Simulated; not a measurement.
# Ni3Al3Tb2, PBE: a self-consistent calculation at fixed positions

Program: an electronic-structure code (development build), plane waves with its own PAW datasets. The cell is a crystal's, with a point defect. It was generated, and needn't be a real material.

## Input

Lengths are in Å, energies in eV and positions fractional. Keys for the starting density, mixing and convergence are left out.

```yaml
crystal:
  lattice:
    - [6.865973, -0.022921, 0.012526]
    - [-3.452837, 6.229245, 0.087079]
    - [0.007217, 0.062097, 3.964611]
  atoms:
    - { symbol: Ni, position: [0.011176, 0.011218, 0.498177] }
    - { symbol: Al, position: [0.236654, 0.998108, 0.989794] }
    - { symbol: Al, position: [0.759637, 0.750175, 0.986878] }
    - { symbol: Al, position: [0.001272, 0.247475, 0.988005] }
    - { symbol: Ni, position: [0.330055, 0.669207, 0.995218] }
    - { symbol: Ni, position: [0.657688, 0.329051, 0.016773] }
    - { symbol: Tb, position: [0.552337, 0.004766, 0.507332] }
    - { symbol: Tb, position: [0.998874, 0.539532, 0.49547] }
kpoints:
  mp_grid: { grid: [3, 3, 5], shift: [0.0, 0.0, 0.0] }
magnetization:
  spin_polarized: false
scf:
  occupations: { method: fermi_dirac }
  lower_state_search: "off"
hamiltonian:
  pseudopotentials: { kind: paw }
  xc: pbe
basis:
  ecutwfc: 420
```

## Result

- Free energy: -39010.2432 eV per cell, -4876.2804 eV per atom (its zero depends on the PAW datasets)
- Energy extrapolated to zero smearing: -39009.3818 eV per cell
- Valence electrons: 101
- k-points at the start of the run: 23
- Spin: not polarised

Electrons near each atom are the smooth valence density's integral over a sphere (radii in Å: Ni 1.38, Al 1.40, Tb 1.40). The spheres may overlap, only waves up to 11 Å⁻¹ are summed, and the values aren't ionic charges.

| Atom | Electrons |
|---|---|
| Ni 1 | 17.53 |
| Al 2 | 2.12 |
| Al 3 | 1.90 |
| Al 4 | 2.08 |
| Ni 5 | 17.44 |
| Ni 6 | 17.43 |
| Tb 7 | 16.93 |
| Tb 8 | 16.93 |

Long-wave Fourier components of the smooth valence density, as its integral over the cell times exp(-iG·r), in electrons:

| h k l | d, Å | Re | Im |
|---|---|---|---|
| 0 1 0 | 6.215 | 3.19 | 2.28 |
| 1 -1 0 | 6.027 | -29.4 | 0.02 |
| 1 0 0 | 5.993 | 2.64 | 3.51 |
| 0 0 1 | 3.963 | -9.20 | -0.79 |
| 1 -2 0 | 3.558 | 41.7 | 9.86 |
| 1 1 0 | 3.537 | 18.0 | 5.24 |
| 2 -1 0 | 3.433 | 40.5 | -8.33 |
| 0 1 1 | 3.389 | -29.3 | -0.35 |
| 1 0 1 | 3.334 | -27.3 | -4.11 |
| 1 -1 -1 | 3.329 | -2.01 | -1.17 |
| 0 1 -1 | 3.296 | -25.8 | -2.96 |
| 1 -1 1 | 3.294 | -6.00 | -0.80 |
| 1 0 -1 | 3.279 | -30.0 | -3.31 |
| 0 2 0 | 3.108 | 20.8 | -8.39 |

This state isn't known to be the ground state.
